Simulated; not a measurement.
# Eu2O2I2, PBE: a self-consistent calculation at fixed positions

Program: an electronic-structure code (development build), plane waves with its own PAW datasets. The cell is a slab in vacuum. It was generated, and needn't be a real material.

## Input

Lengths are in Å, energies in eV and positions fractional. Keys for the starting density, mixing and convergence are left out.

```yaml
crystal:
  lattice:
    - [3.830715, 0.0, 0.0]
    - [0.041904, 3.969989, 0.0]
    - [0.0, 0.0, 19.316352]
  atoms:
    - { symbol: Eu, position: [0.974151, 0.486217, 0.285608] }
    - { symbol: Eu, position: [0.48487, 0.983226, 0.178343] }
    - { symbol: O, position: [0.006747, 0.005212, 0.232387] }
    - { symbol: O, position: [0.482369, 0.55091, 0.233957] }
    - { symbol: I, position: [0.017954, 0.512314, 0.075268] }
    - { symbol: I, position: [0.498543, 0.057597, 0.387208] }
kpoints:
  mp_grid: { grid: [5, 5, 1], shift: [0.0, 0.5, 0.0] }
magnetization:
  spin_polarized: false
scf:
  occupations: { method: fermi_dirac }
  lower_state_search: "off"
hamiltonian:
  pseudopotentials: { kind: paw }
  xc: pbe
basis:
  ecutwfc: 420
```

## Result

- Free energy: -33689.9883 eV per cell, -5614.9981 eV per atom (its zero depends on the PAW datasets)
- Energy extrapolated to zero smearing: -33689.2805 eV per cell
- Valence electrons: 80
- k-points at the start of the run: 13
- Spin: not polarised

Electrons near each atom are the smooth valence density's integral over a sphere (radii in Å: Eu 1.40, O 0.95, I 1.40). The spheres may overlap, only waves up to 11 Å⁻¹ are summed, and the values aren't ionic charges.

| Atom | Electrons |
|---|---|
| Eu 1 | 15.02 |
| Eu 2 | 15.10 |
| O 3 | 5.78 |
| O 4 | 5.80 |
| I 5 | 15.12 |
| I 6 | 15.13 |

Long-wave Fourier components of the smooth valence density, as the integral over the cell of the density times exp(-iG·r), in electrons:

| h k l | d, Å | Re | Im |
|---|---|---|---|
| 0 0 1 | 19.316 | 7.01 | -61.6 |
| 0 0 2 | 9.658 | -23.7 | -5.16 |
| 0 0 3 | 6.439 | 1.44 | -2.08 |
| 0 0 4 | 4.829 | -2.14 | -1.81 |
| 0 1 0 | 3.970 | -0.52 | -1.78 |
| 0 1 1 | 3.889 | -12.7 | 3.79 |
| 0 1 -1 | 3.889 | -11.0 | 6.32 |
| 0 0 5 | 3.863 | 6.21 | -10.3 |
| 1 0 0 | 3.830 | -0.15 | -1.48 |
| 1 0 1 | 3.757 | 11.7 | -0.48 |
| 1 0 -1 | 3.757 | 13.0 | -3.69 |
| 0 1 2 | 3.672 | 4.24 | 5.42 |
| 0 1 -2 | 3.672 | -8.83 | -8.09 |
| 1 0 2 | 3.561 | -0.73 | -8.63 |

This state isn't known to be the ground state. Spin polarisation was switched off, and a magnetic state may lie much lower.
